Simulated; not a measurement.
# Ba3Bi3Na3, r2SCAN: a self-consistent calculation at fixed positions

Program: an electronic-structure code (development build), plane waves with its own PAW datasets. The cell is disordered. It was generated, and needn't be a real material.

## Input

Lengths are in Å, energies in eV and positions fractional. Keys for the starting density, mixing and convergence are left out.

```yaml
crystal:
  lattice:
    - [8.736952, -1.060928, 1.442971]
    - [-0.050163, 5.738785, 1.202453]
    - [0.136911, 0.229084, 7.302025]
  atoms:
    - { symbol: Ba, position: [0.96801, 0.045624, 0.387679] }
    - { symbol: Ba, position: [0.524082, 0.975693, 0.342587] }
    - { symbol: Ba, position: [0.793338, 0.581509, 0.109339] }
    - { symbol: Bi, position: [0.942051, 0.172522, 0.869471] }
    - { symbol: Na, position: [0.731048, 0.4826, 0.627229] }
    - { symbol: Na, position: [0.247043, 0.441703, 0.511197] }
    - { symbol: Na, position: [0.30801, 0.213574, 0.94663] }
    - { symbol: Bi, position: [0.194541, 0.656893, 0.086502] }
    - { symbol: Bi, position: [0.560234, 0.887022, 0.824155] }
kpoints:
  mp_grid: { grid: [2, 3, 3], shift: [0.0, 0.0, 0.0] }
magnetization:
  spin_polarized: false
scf:
  occupations: { method: fermi_dirac }
  lower_state_search: "off"
hamiltonian:
  pseudopotentials: { kind: paw }
  xc: r2scan
basis:
  ecutwfc: 500
```

## Result

- Free energy: -59595.7309 eV per cell, -6621.7479 eV per atom (its zero depends on the PAW datasets)
- Energy extrapolated to zero smearing: -59595.6310 eV per cell
- Valence electrons: 102
- k-points at the start of the run: 10
- Spin: not polarised

Electrons near each atom are the smooth valence density's integral over a sphere (radii in Å: Ba 1.40, Bi 1.40, Na 1.40). The spheres may overlap, only waves up to 11 Å⁻¹ are summed, and the values aren't ionic charges.

| Atom | Electrons |
|---|---|
| Ba 1 | 7.34 |
| Ba 2 | 7.35 |
| Ba 3 | 7.39 |
| Bi 4 | 12.90 |
| Na 5 | 8.28 |
| Na 6 | 8.24 |
| Na 7 | 8.25 |
| Bi 8 | 12.85 |
| Bi 9 | 12.85 |

Long-wave Fourier components of the smooth valence density, as the integral over the cell of the density times exp(-iG·r), in electrons:

| h k l | d, Å | Re | Im |
|---|---|---|---|
| 1 0 0 | 8.694 | 3.18 | 0.25 |
| 0 0 1 | 6.951 | 16.0 | 7.39 |
| 1 0 1 | 6.068 | -5.76 | -11.7 |
| 0 1 0 | 5.643 | 2.13 | -1.52 |
| 1 -1 0 | 5.066 | -5.22 | 18.9 |
| 0 1 1 | 5.063 | 15.0 | 8.57 |
| 1 0 -1 | 4.957 | 13.9 | -0.74 |
| 1 1 0 | 4.458 | -8.34 | -5.97 |
| 1 1 1 | 4.422 | 11.5 | -7.04 |
| 2 0 0 | 4.347 | -6.99 | -0.93 |
| 1 -1 -1 | 4.330 | 2.25 | -3.53 |
| 2 0 1 | 4.080 | -1.58 | 8.26 |
| 0 1 -1 | 3.917 | -3.83 | -0.59 |
| 1 -1 1 | 3.893 | -14.5 | 5.26 |

This state isn't known to be the ground state.
